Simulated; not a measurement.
# S2Ce2F2, PBE: a self-consistent calculation at fixed positions

Program: an electronic-structure code (development build), plane waves with its own PAW datasets. The cell matches entry 1532162 of the Crystallography Open Database, at 0.999 times its volume per atom.

## Input

Lengths are in Å, energies in eV and positions fractional. Keys for the starting density, mixing and convergence are left out.

```yaml
crystal:
  lattice:
    - [4.000142, 0.0, 0.0]
    - [0.0, 4.000142, 0.0]
    - [0.0, 0.0, 6.959985]
  atoms:
    - { symbol: S, position: [0.25, 0.25, 0.6493] }
    - { symbol: S, position: [0.75, 0.75, 0.3507] }
    - { symbol: Ce, position: [0.25, 0.25, 0.22921], spin: 1, spin_axis: [1.0, 0.0, 0.0] }
    - { symbol: Ce, position: [0.75, 0.75, 0.77079], spin: 1, spin_axis: [-0.5, 0.86602, 0.0] }
    - { symbol: F, position: [0.75, 0.25, 0.0] }
    - { symbol: F, position: [0.25, 0.75, 0.0] }
kpoints:
  mp_grid: { grid: [5, 5, 3], shift: [0.5, 0.5, 0.5] }
magnetization:
  noncollinear: true
  spin_orbit: false
scf:
  occupations: { method: fermi_dirac }
hamiltonian:
  pseudopotentials: { kind: paw }
  xc: pbe
basis:
  ecutwfc: 420
```

## Result

- Free energy: -16584.1959 eV per cell, -2764.0327 eV per atom (its zero depends on the PAW datasets)
- Energy extrapolated to zero smearing: -16584.0056 eV per cell
- Valence electrons: 50
- k-points at the start of the run: 12
- Spin: spinor wavefunctions
- Total spin moment of the cell: about (1.0, 1.7, 0.0) μB

Electrons near each atom are the smooth valence density's integral over a sphere (radii in Å: S 1.32, Ce 1.40, F 0.96). The spheres may overlap, only waves up to 11 Å⁻¹ are summed, and the values aren't ionic charges. The spin moments are the program's own, under a smooth weight round each atom that overlaps its neighbours', so an atom can show some of a neighbour's spin and they needn't add up to the total.

| Atom | Electrons | Spin moment (x, y, z), μB |
|---|---|---|
| S 1 | 5.40 | -0.01, -0.01, 0.00 |
| S 2 | 5.40 | -0.01, -0.01, 0.00 |
| Ce 3 | 9.24 | 0.44, 0.76, 0.00 |
| Ce 4 | 9.24 | 0.44, 0.76, 0.00 |
| F 5 | 6.72 | 0.01, 0.01, 0.00 |
| F 6 | 6.72 | 0.01, 0.01, 0.00 |

Long-wave Fourier components of the smooth valence density, as its integral over the cell times exp(-iG·r), in electrons:

| h k l | d, Å | Re | Im |
|---|---|---|---|
| 0 0 1 | 6.960 | 9.67 | 0.00 |
| 0 0 2 | 3.480 | -1.42 | 0.00 |
| 0 1 1 | 3.468 | -5.85 | 0.00 |
| 0 1 -1 | 3.468 | 5.85 | 0.00 |
| 1 0 1 | 3.468 | -5.85 | 0.00 |
| 1 0 -1 | 3.468 | 5.85 | 0.00 |
| 1 1 0 | 2.829 | -2.50 | 0.00 |
| 1 -1 0 | 2.829 | 2.50 | 0.00 |
| 0 1 2 | 2.626 | -5.73 | 0.00 |
| 0 1 -2 | 2.626 | 5.73 | 0.00 |
| 1 0 2 | 2.626 | -5.73 | 0.00 |
| 1 0 -2 | 2.626 | 5.73 | 0.00 |
| 1 1 1 | 2.620 | 11.6 | 0.00 |
| 1 1 -1 | 2.620 | 11.6 | 0.00 |

This state isn't known to be the ground state. An open f shell has many self-consistent states, and a run often ends in a higher one.
